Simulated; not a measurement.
# N3Ca3BF4, r2SCAN: a self-consistent calculation at fixed positions

Program: an electronic-structure code (development build), plane waves with its own PAW datasets. The cell is a stack of two films. It was generated, and needn't be a real material.

## Input

Lengths are in Å, energies in eV and positions fractional. Keys for the starting density, mixing and convergence are left out.

```yaml
crystal:
  lattice:
    - [8.067785, 0.029153, 0.021926]
    - [-0.08415, -3.352796, -0.000184]
    - [0.018287, -2.4e-05, 6.66145]
  atoms:
    - { symbol: "N", position: [0.335451, 0.667562, 0.139686] }
    - { symbol: "N", position: [0.655981, 0.615525, 0.145769] }
    - { symbol: Ca, position: [0.252517, 0.135875, 0.417791] }
    - { symbol: Ca, position: [0.687625, 0.144489, 0.400395] }
    - { symbol: "N", position: [0.989964, 0.133275, 0.396326] }
    - { symbol: Ca, position: [0.995858, 0.655753, 0.13581] }
    - { symbol: B, position: [0.483405, 0.684422, 0.147519] }
    - { symbol: F, position: [0.774846, 0.656208, 0.832827] }
    - { symbol: F, position: [0.916529, 0.544188, 0.739624] }
    - { symbol: F, position: [0.24196, 0.526709, 0.819197] }
    - { symbol: F, position: [0.435481, 0.719853, 0.764234] }
kpoints:
  mp_grid: { grid: [3, 5, 3], shift: [0.5, 0.5, 0.0] }
magnetization:
  spin_polarized: false
scf:
  occupations: { method: fermi_dirac }
  lower_state_search: "off"
hamiltonian:
  pseudopotentials: { kind: paw }
  xc: r2scan
basis:
  ecutwfc: 500
```

## Result

- Free energy: -10008.2133 eV per cell, -909.8376 eV per atom (its zero depends on the PAW datasets)
- Energy extrapolated to zero smearing: -10008.0679 eV per cell
- Valence electrons: 76
- k-points at the start of the run: 23
- Spin: not polarised

Electrons near each atom are the smooth valence density's integral over a sphere (radii in Å: N 1.02, Ca 1.40, B 1.15, F 0.96). The spheres may overlap, only waves up to 11 Å⁻¹ are summed, and the values aren't ionic charges.

| Atom | Electrons |
|---|---|
| N 1 | 5.18 |
| N 2 | 4.93 |
| Ca 3 | 8.60 |
| Ca 4 | 8.53 |
| N 5 | 4.68 |
| Ca 6 | 8.46 |
| B 7 | 4.71 |
| F 8 | 6.77 |
| F 9 | 6.77 |
| F 10 | 6.57 |
| F 11 | 6.56 |

Long-wave Fourier components of the smooth valence density, as its integral over the cell times exp(-iG·r), in electrons:

| h k l | d, Å | Re | Im |
|---|---|---|---|
| 1 0 0 | 8.064 | 3.41 | -0.10 |
| 0 0 1 | 6.661 | 1.34 | -2.83 |
| 1 0 1 | 5.150 | -0.56 | -0.19 |
| 1 0 -1 | 5.122 | -1.39 | 1.09 |
| 2 0 0 | 4.032 | -7.08 | 7.29 |
| 2 0 1 | 3.458 | -8.19 | 1.05 |
| 2 0 -1 | 3.441 | 15.5 | 6.89 |
| 0 1 0 | 3.353 | -13.5 | 12.6 |
| 0 0 2 | 3.331 | -15.1 | 9.48 |
| 1 -1 0 | 3.128 | -2.17 | 2.41 |
| 1 0 2 | 3.084 | 0.33 | -1.08 |
| 1 0 -2 | 3.072 | 0.66 | -0.91 |
| 1 1 0 | 3.065 | -4.91 | -3.96 |
| 0 1 1 | 2.995 | -25.4 | 6.78 |

This state isn't known to be the ground state.
